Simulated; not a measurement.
# Zr2As2S2, r2SCAN: a self-consistent calculation at fixed positions

Program: an electronic-structure code (development build), plane waves with its own PAW datasets. The cell is a known structure type with other elements put in, at an estimated volume. It was generated, and needn't be a real material.

## Input

Lengths are in Å, energies in eV and positions fractional. Keys for the starting density, mixing and convergence are left out.

```yaml
crystal:
  lattice:
    - [3.751479, 0.0, 0.0]
    - [0.0, 3.751479, 0.0]
    - [0.0, 0.0, 7.899488]
  atoms:
    - { symbol: Zr, position: [0.25, 0.25, 0.215] }
    - { symbol: Zr, position: [0.75, 0.75, 0.785] }
    - { symbol: As, position: [0.25, 0.75, 0.5] }
    - { symbol: As, position: [0.75, 0.25, 0.5] }
    - { symbol: S, position: [0.75, 0.75, 0.1336] }
    - { symbol: S, position: [0.25, 0.25, 0.8664] }
kpoints:
  mp_grid: { grid: [5, 5, 3], shift: [0.0, 0.0, 0.5] }
magnetization:
  spin_polarized: false
scf:
  occupations: { method: fermi_dirac, width: 0.0101 }
  lower_state_search: "off"
hamiltonian:
  pseudopotentials: { kind: paw }
  xc: r2scan
basis:
  ecutwfc: 500
```

## Result

- Free energy: -19938.4372 eV per cell, -3323.0729 eV per atom (its zero depends on the PAW datasets)
- Energy extrapolated to zero smearing: -19938.4372 eV per cell
- Valence electrons: 66
- k-points at the start of the run: 12
- Spin: not polarised

Electrons near each atom are the smooth valence density's integral over a sphere (radii in Å: Zr 1.40, As 1.40, S 1.32). The spheres may overlap, only waves up to 11 Å⁻¹ are summed, and the values aren't ionic charges.

| Atom | Electrons |
|---|---|
| Zr 1 | 9.90 |
| Zr 2 | 9.90 |
| As 3 | 14.27 |
| As 4 | 14.27 |
| S 5 | 5.48 |
| S 6 | 5.48 |

Long-wave Fourier components of the smooth valence density, as its integral over the cell times exp(-iG·r), in electrons:

| h k l | d, Å | Re | Im |
|---|---|---|---|
| 0 0 1 | 7.899 | -16.3 | 0.00 |
| 0 0 2 | 3.950 | 8.75 | 0.00 |
| 0 1 1 | 3.389 | -8.28 | 0.00 |
| 0 1 -1 | 3.389 | 8.28 | 0.00 |
| 1 0 1 | 3.389 | -8.28 | 0.00 |
| 1 0 -1 | 3.389 | 8.28 | 0.00 |
| 0 1 2 | 2.720 | 0.07 | 0.00 |
| 0 1 -2 | 2.720 | -0.07 | 0.00 |
| 1 0 2 | 2.720 | 0.07 | 0.00 |
| 1 0 -2 | 2.720 | -0.07 | 0.00 |
| 1 1 0 | 2.653 | 4.32 | 0.00 |
| 1 -1 0 | 2.653 | -4.32 | 0.00 |
| 0 0 3 | 2.633 | -27.5 | 0.00 |
| 1 1 1 | 2.515 | -22.2 | 0.00 |

This state isn't known to be the ground state.
